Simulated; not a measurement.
# Nb2O10Se2, r2SCAN: a self-consistent calculation at fixed positions

Program: an electronic-structure code (development build), plane waves with its own PAW datasets. The cell is a known structure type with other elements put in, at an estimated volume. It was generated, and needn't be a real material.

## Input

Lengths are in Å, energies in eV and positions fractional. Keys for the starting density, mixing and convergence are left out.

```yaml
crystal:
  lattice:
    - [6.71523, 0.0, 0.0]
    - [0.0, 6.71523, 0.0]
    - [0.0, 0.0, 4.310716]
  atoms:
    - { symbol: Nb, position: [0.25, 0.25, 0.7818] }
    - { symbol: Nb, position: [0.75, 0.75, 0.2182] }
    - { symbol: O, position: [0.25, 0.25, 0.2058] }
    - { symbol: O, position: [0.75, 0.75, 0.7942] }
    - { symbol: Se, position: [0.25, 0.75, 0.5] }
    - { symbol: Se, position: [0.75, 0.25, 0.5] }
    - { symbol: O, position: [0.7694, 0.4443, 0.2866] }
    - { symbol: O, position: [0.0557, 0.7694, 0.2866] }
    - { symbol: O, position: [0.7306, 0.0557, 0.2866] }
    - { symbol: O, position: [0.4443, 0.7306, 0.2866] }
    - { symbol: O, position: [0.2306, 0.5557, 0.7134] }
    - { symbol: O, position: [0.9443, 0.2306, 0.7134] }
    - { symbol: O, position: [0.2694, 0.9443, 0.7134] }
    - { symbol: O, position: [0.5557, 0.2694, 0.7134] }
kpoints:
  mp_grid: { grid: [3, 3, 4], shift: [0.0, 0.0, 0.5] }
magnetization:
  spin_polarized: false
scf:
  occupations: { method: cold, width: 0.0337 }
  lower_state_search: "off"
hamiltonian:
  pseudopotentials: { kind: paw }
  xc: r2scan
basis:
  ecutwfc: 500
```

## Result

- Free energy: -25762.1329 eV per cell, -1840.1524 eV per atom (its zero depends on the PAW datasets)
- Energy extrapolated to zero smearing: -25762.1311 eV per cell
- Valence electrons: 118
- k-points at the start of the run: 6
- Spin: not polarised

Electrons near each atom are the smooth valence density's integral over a sphere (radii in Å: Nb 1.40, O 0.95, Se 1.40). The spheres may overlap, only waves up to 11 Å⁻¹ are summed, and the values aren't ionic charges.

| Atom | Electrons |
|---|---|
| Nb 1 | 11.65 |
| Nb 2 | 11.65 |
| O 3 | 5.69 |
| O 4 | 5.69 |
| Se 5 | 18.93 |
| Se 6 | 18.93 |
| O 7 | 5.93 |
| O 8 | 5.93 |
| O 9 | 5.93 |
| O 10 | 5.93 |
| O 11 | 5.93 |
| O 12 | 5.93 |
| O 13 | 5.93 |
| O 14 | 5.93 |

Long-wave Fourier components of the smooth valence density, as its integral over the cell times exp(-iG·r), in electrons:

| h k l | d, Å | Re | Im |
|---|---|---|---|
| 1 1 0 | 4.748 | 10.9 | 0.00 |
| 1 -1 0 | 4.748 | -10.9 | 0.00 |
| 0 0 1 | 4.311 | -27.9 | 0.00 |
| 0 1 1 | 3.628 | 18.4 | 0.00 |
| 0 1 -1 | 3.628 | -18.4 | 0.00 |
| 1 0 1 | 3.628 | 18.4 | 0.00 |
| 1 0 -1 | 3.628 | -18.4 | 0.00 |
| 0 2 0 | 3.358 | -50.4 | 0.00 |
| 2 0 0 | 3.358 | -50.4 | 0.00 |
| 1 1 1 | 3.192 | -30.0 | 0.00 |
| 1 1 -1 | 3.192 | -30.0 | 0.00 |
| 1 -1 1 | 3.192 | 30.0 | 0.00 |
| 1 -1 -1 | 3.192 | 30.0 | 0.00 |
| 0 2 1 | 2.649 | 15.4 | 0.00 |

This state isn't known to be the ground state.
